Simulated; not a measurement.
# ZrGa3, PBE: a self-consistent calculation at fixed positions

Program: an electronic-structure code (development build), plane waves with its own PAW datasets. The cell is a known structure type with other elements put in, at an estimated volume. It was generated, and needn't be a real material.

## Input

Lengths are in Å, energies in eV and positions fractional. Keys for the starting density, mixing and convergence are left out.

```yaml
crystal:
  lattice:
    - [0.0, 3.793688, 0.0]
    - [3.793688, 0.0, 0.0]
    - [1.896844, 1.896844, -4.39155]
  atoms:
    - { symbol: Zr, position: [0.0, 0.0, 0.0] }
    - { symbol: Ga, position: [0.5, 0.5, 0.0] }
    - { symbol: Ga, position: [0.25, 0.75, 0.5] }
    - { symbol: Ga, position: [0.75, 0.25, 0.5] }
kpoints:
  mp_grid: { grid: [5, 5, 4], shift: [0.0, 0.0, 0.5] }
magnetization:
  spin_polarized: false
scf:
  occupations: { method: fermi_dirac }
  lower_state_search: "off"
hamiltonian:
  pseudopotentials: { kind: paw }
  xc: pbe
basis:
  ecutwfc: 420
```

## Result

- Free energy: -15534.5432 eV per cell, -3883.6358 eV per atom (its zero depends on the PAW datasets)
- Energy extrapolated to zero smearing: -15534.5210 eV per cell
- Valence electrons: 51
- k-points at the start of the run: 30
- Spin: not polarised

Electrons near each atom are the smooth valence density's integral over a sphere (radii in Å: Zr 1.40, Ga 1.40). The spheres may overlap, only waves up to 11 Å⁻¹ are summed, and the values aren't ionic charges.

| Atom | Electrons |
|---|---|
| Zr 1 | 10.33 |
| Ga 2 | 12.30 |
| Ga 3 | 12.25 |
| Ga 4 | 12.25 |

Long-wave Fourier components of the smooth valence density, as its integral over the cell times exp(-iG·r), in electrons:

| h k l | d, Å | Re | Im |
|---|---|---|---|
| 0 0 1 | 4.391 | -2.34 | 0.00 |
| 0 1 0 | 3.483 | -2.81 | 0.00 |
| 0 1 1 | 3.483 | -2.81 | 0.00 |
| 1 0 0 | 3.483 | -2.81 | 0.00 |
| 1 0 1 | 3.483 | -2.81 | 0.00 |
| 1 1 1 | 2.683 | -3.40 | 0.00 |
| 1 -1 0 | 2.683 | -3.39 | 0.00 |
| 0 1 2 | 2.318 | -3.66 | 0.00 |
| 0 1 -1 | 2.318 | -3.67 | 0.00 |
| 1 0 2 | 2.318 | -3.66 | 0.00 |
| 1 0 -1 | 2.318 | -3.67 | 0.00 |
| 1 1 0 | 2.289 | 26.9 | 0.00 |
| 1 1 2 | 2.289 | 26.9 | 0.00 |
| 1 -1 1 | 2.289 | 26.9 | 0.00 |

This state isn't known to be the ground state.
